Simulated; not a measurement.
# Se8Cs2Gd2, PBE: a self-consistent calculation at fixed positions

Program: an electronic-structure code (development build), plane waves with its own PAW datasets. The cell is a known structure type with other elements put in, then strained and with its atoms displaced. It was generated, and needn't be a real material.

## Input

Lengths are in Å, energies in eV and positions fractional. Keys for the starting density, mixing and convergence are left out.

```yaml
crystal:
  lattice:
    - [6.781817, 0.073427, -0.022111]
    - [0.073427, 6.654328, -0.031228]
    - [-0.029015, -0.040979, 8.565545]
  atoms:
    - { symbol: Se, position: [0.629126, 0.147203, 0.283439] }
    - { symbol: Se, position: [0.450676, 0.573356, 0.300351] }
    - { symbol: Se, position: [0.91696, 0.394593, 0.287044] }
    - { symbol: Se, position: [0.106871, 0.890298, 0.286326] }
    - { symbol: Se, position: [0.613295, 0.413295, 0.676479] }
    - { symbol: Se, position: [0.392289, 0.909143, 0.697891] }
    - { symbol: Se, position: [0.895426, 0.099003, 0.724171] }
    - { symbol: Se, position: [0.095286, 0.621095, 0.725383] }
    - { symbol: Cs, position: [0.254862, 0.303826, 0.98929] }
    - { symbol: Cs, position: [0.745638, 0.704483, 0.991659] }
    - { symbol: Gd, position: [0.257121, 0.211775, 0.482458] }
    - { symbol: Gd, position: [0.727399, 0.755814, 0.499425] }
kpoints:
  mp_grid: { grid: [3, 3, 2], shift: [0.5, 0.0, 0.5] }
magnetization:
  spin_polarized: false
scf:
  occupations: { method: fermi_dirac }
  lower_state_search: "off"
hamiltonian:
  pseudopotentials: { kind: paw }
  xc: pbe
basis:
  ecutwfc: 420
```

## Result

- Free energy: -73755.0472 eV per cell, -6146.2539 eV per atom (its zero depends on the PAW datasets)
- Energy extrapolated to zero smearing: -73754.1625 eV per cell
- Valence electrons: 182
- k-points at the start of the run: 9
- Spin: not polarised

Electrons near each atom are the smooth valence density's integral over a sphere (radii in Å: Se 1.40, Cs 1.40, Gd 1.40). The spheres may overlap, only waves up to 11 Å⁻¹ are summed, and the values aren't ionic charges.

| Atom | Electrons |
|---|---|
| Se 1 | 14.84 |
| Se 2 | 14.84 |
| Se 3 | 14.85 |
| Se 4 | 14.79 |
| Se 5 | 14.83 |
| Se 6 | 14.84 |
| Se 7 | 14.74 |
| Se 8 | 14.76 |
| Cs 9 | 6.71 |
| Cs 10 | 6.71 |
| Gd 11 | 15.72 |
| Gd 12 | 15.73 |

Long-wave Fourier components of the smooth valence density, as its integral over the cell times exp(-iG·r), in electrons:

| h k l | d, Å | Re | Im |
|---|---|---|---|
| 0 0 1 | 8.565 | -48.8 | -1.82 |
| 1 0 0 | 6.780 | -1.96 | 5.28 |
| 0 1 0 | 6.653 | -3.41 | -2.36 |
| 1 0 -1 | 5.333 | 5.79 | -3.95 |
| 1 0 1 | 5.300 | 9.99 | 0.39 |
| 0 1 -1 | 5.278 | 4.06 | -4.31 |
| 0 1 1 | 5.230 | -12.3 | 5.44 |
| 1 1 0 | 4.801 | 5.65 | -6.29 |
| 1 -1 0 | 4.698 | 4.76 | -8.17 |
| 0 0 2 | 4.283 | -52.2 | 2.34 |
| 1 1 -1 | 4.209 | 4.86 | 11.4 |
| 1 1 1 | 4.168 | 3.71 | 4.13 |
| 1 -1 1 | 4.123 | -11.8 | 0.91 |
| 1 -1 -1 | 4.115 | -8.38 | 10.6 |

This state isn't known to be the ground state.
